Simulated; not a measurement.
# Ag2Hg2As2S6, a composed functional: a self-consistent calculation at fixed positions

Program: an electronic-structure code (development build), plane waves with its own PAW datasets. The cell matches entry 9000870 of the Crystallography Open Database, at 0.987 times its volume per atom.

## Input

Lengths are in Å, energies in eV and positions fractional. Keys for the starting density, mixing and convergence are left out.

```yaml
crystal:
  lattice:
    - [-7.698242, 0.0, 0.0]
    - [-1.405965, -5.617864, 2.993244]
    - [-1.405965, 5.617864, 2.993244]
  atoms:
    - { symbol: Ag, position: [0.75, 0.9779, 0.0221] }
    - { symbol: Ag, position: [0.25, 0.0221, 0.9779] }
    - { symbol: Hg, position: [0.2109, 0.7083, 0.3415] }
    - { symbol: Hg, position: [0.7109, 0.3415, 0.7083] }
    - { symbol: As, position: [0.7126, 0.6672, 0.3718] }
    - { symbol: As, position: [0.2126, 0.3718, 0.6672] }
    - { symbol: S, position: [0.5786, 0.4229, 0.4407] }
    - { symbol: S, position: [0.0786, 0.4407, 0.4229] }
    - { symbol: S, position: [0.0172, 0.1856, 0.7538] }
    - { symbol: S, position: [0.5172, 0.7538, 0.1856] }
    - { symbol: S, position: [0.5631, 0.0225, 0.7669] }
    - { symbol: S, position: [0.0631, 0.7669, 0.0225] }
kpoints:
  mp_grid: { grid: [3, 4, 4], shift: [0.0, 0.0, 0.0] }
magnetization:
  spin_polarized: false
scf:
  occupations: { method: fermi_dirac }
  lower_state_search: "off"
hamiltonian:
  pseudopotentials: { kind: paw }
  xc:
    exchange: { pbe: { weight: 1.0, kappa: 1.176, mu: 0.2004 } }
    correlation: pbe
basis:
  ecutwfc: 420
```

## Result

- Free energy: -57841.6104 eV per cell, -4820.1342 eV per atom (its zero depends on the PAW datasets)
- Energy extrapolated to zero smearing: -57841.6102 eV per cell
- Valence electrons: 144
- k-points at the start of the run: 17
- Spin: not polarised

Electrons near each atom are the smooth valence density's integral over a sphere (radii in Å: Ag 1.40, Hg 1.40, As 1.40, S 1.32). The spheres may overlap, only waves up to 11 Å⁻¹ are summed, and the values aren't ionic charges.

| Atom | Electrons |
|---|---|
| Ag 1 | 18.02 |
| Ag 2 | 18.02 |
| Hg 3 | 18.62 |
| Hg 4 | 18.62 |
| As 5 | 14.17 |
| As 6 | 14.17 |
| S 7 | 5.42 |
| S 8 | 5.42 |
| S 9 | 5.36 |
| S 10 | 5.36 |
| S 11 | 5.40 |
| S 12 | 5.40 |

Long-wave Fourier components of the smooth valence density, as its integral over the cell times exp(-iG·r), in electrons:

| h k l | d, Å | Re | Im |
|---|---|---|---|
| 0 1 -1 | 5.618 | 2.27 | 0.00 |
| 0 0 1 | 5.283 | 2.38 | 4.50 |
| 0 1 0 | 5.283 | 2.38 | 4.50 |
| 1 0 1 | 5.268 | -4.79 | 1.60 |
| 1 1 0 | 5.268 | 4.79 | -1.60 |
| 1 1 -1 | 4.373 | -6.32 | 3.01 |
| 1 -1 1 | 4.373 | 6.32 | -3.01 |
| 1 0 -1 | 3.608 | 6.06 | 0.40 |
| 1 -1 0 | 3.608 | -6.06 | -0.40 |
| 2 0 1 | 3.593 | -4.30 | 11.1 |
| 2 1 0 | 3.593 | -4.30 | 11.1 |
| 2 0 0 | 3.484 | -57.2 | -34.3 |
| 0 1 -2 | 3.175 | 55.9 | 11.8 |
| 0 2 -1 | 3.175 | 55.9 | -11.8 |

This state isn't known to be the ground state.
